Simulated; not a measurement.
# NiMn3N, r2SCANh: a self-consistent calculation at fixed positions

Program: an electronic-structure code (development build), plane waves with its own PAW datasets. The cell is strained, with displaced atoms. It was generated, and needn't be a real material.

## Input

Lengths are in Å, energies in eV and positions fractional. Keys for the starting density, mixing and convergence are left out.

```yaml
crystal:
  lattice:
    - [3.888951, 0.024451, -0.046768]
    - [0.024451, 3.895187, 0.023143]
    - [-0.046768, 0.023143, 4.021404]
  atoms:
    - { symbol: Ni, position: [0.982914, 0.001534, 0.986363], spin: 2.0 }
    - { symbol: Mn, position: [0.032817, 0.480013, 0.477042], spin: 4.5 }
    - { symbol: Mn, position: [0.477827, 0.05993, 0.511367], spin: 4.5 }
    - { symbol: Mn, position: [0.502362, 0.523288, 0.991791], spin: 4.5 }
    - { symbol: "N", position: [0.487688, 0.481565, 0.489583] }
kpoints:
  mp_grid: { grid: [3, 3, 3], shift: [0, 0, 0] }
magnetization:
  spin_polarized: true
scf:
  occupations: { method: gaussian, width: 0.151 }
hamiltonian:
  pseudopotentials: { kind: paw }
  xc: r2scanh
basis:
  ecutwfc: 500
```

## Result

The hybrid ran on the mesh above. Its free energy and density were then corrected to a 5×5×5 mesh, by adding the change that an r2SCAN run showed between the two meshes.

- Free energy: -17938.8417 eV per cell, -3587.7683 eV per atom (its zero depends on the PAW datasets)
- Valence electrons: 68
- k-points at the start of the run: 14
- Spin: collinear
- Total spin moment of the cell: about 3.9 μB

Electrons near each atom are the smooth valence density's integral over a sphere (radii in Å: Ni 1.38, Mn 1.40, N 1.02). The spheres may overlap, only waves up to 11 Å⁻¹ are summed, and the values aren't ionic charges. The spin moments are the program's own, from other spheres that don't overlap.

| Atom | Electrons | Spin moment, μB |
|---|---|---|
| Ni 1 | 17.56 | 0.47 |
| Mn 2 | 14.97 | -3.00 |
| Mn 3 | 15.29 | 2.76 |
| Mn 4 | 14.59 | 3.46 |
| N 5 | 5.48 | -0.04 |

Long-wave Fourier components of the smooth valence density, as the integral over the cell of the density times exp(-iG·r), in electrons:

| h k l | d, Å | Re | Im |
|---|---|---|---|
| 0 0 1 | 4.020 | -0.55 | 0.81 |
| 0 1 0 | 3.895 | -1.13 | -4.76 |
| 1 0 0 | 3.888 | -0.81 | -2.60 |
| 1 0 -1 | 2.829 | 6.95 | 6.54 |
| 0 1 1 | 2.814 | 7.09 | 9.58 |
| 0 1 -1 | 2.781 | 7.06 | 3.69 |
| 1 1 0 | 2.769 | 6.49 | 3.50 |
| 1 0 1 | 2.762 | 6.17 | 3.93 |
| 1 -1 0 | 2.734 | 8.06 | 1.01 |
| 1 1 -1 | 2.290 | 34.0 | -5.33 |
| 1 -1 -1 | 2.288 | 32.0 | 2.15 |
| 1 1 1 | 2.272 | 33.7 | -1.55 |
| 1 -1 1 | 2.235 | 32.5 | 5.79 |
| 0 0 2 | 2.010 | 34.8 | 3.95 |

This state isn't known to be the ground state. The atoms' spin moments are those before the correction to the finer mesh.
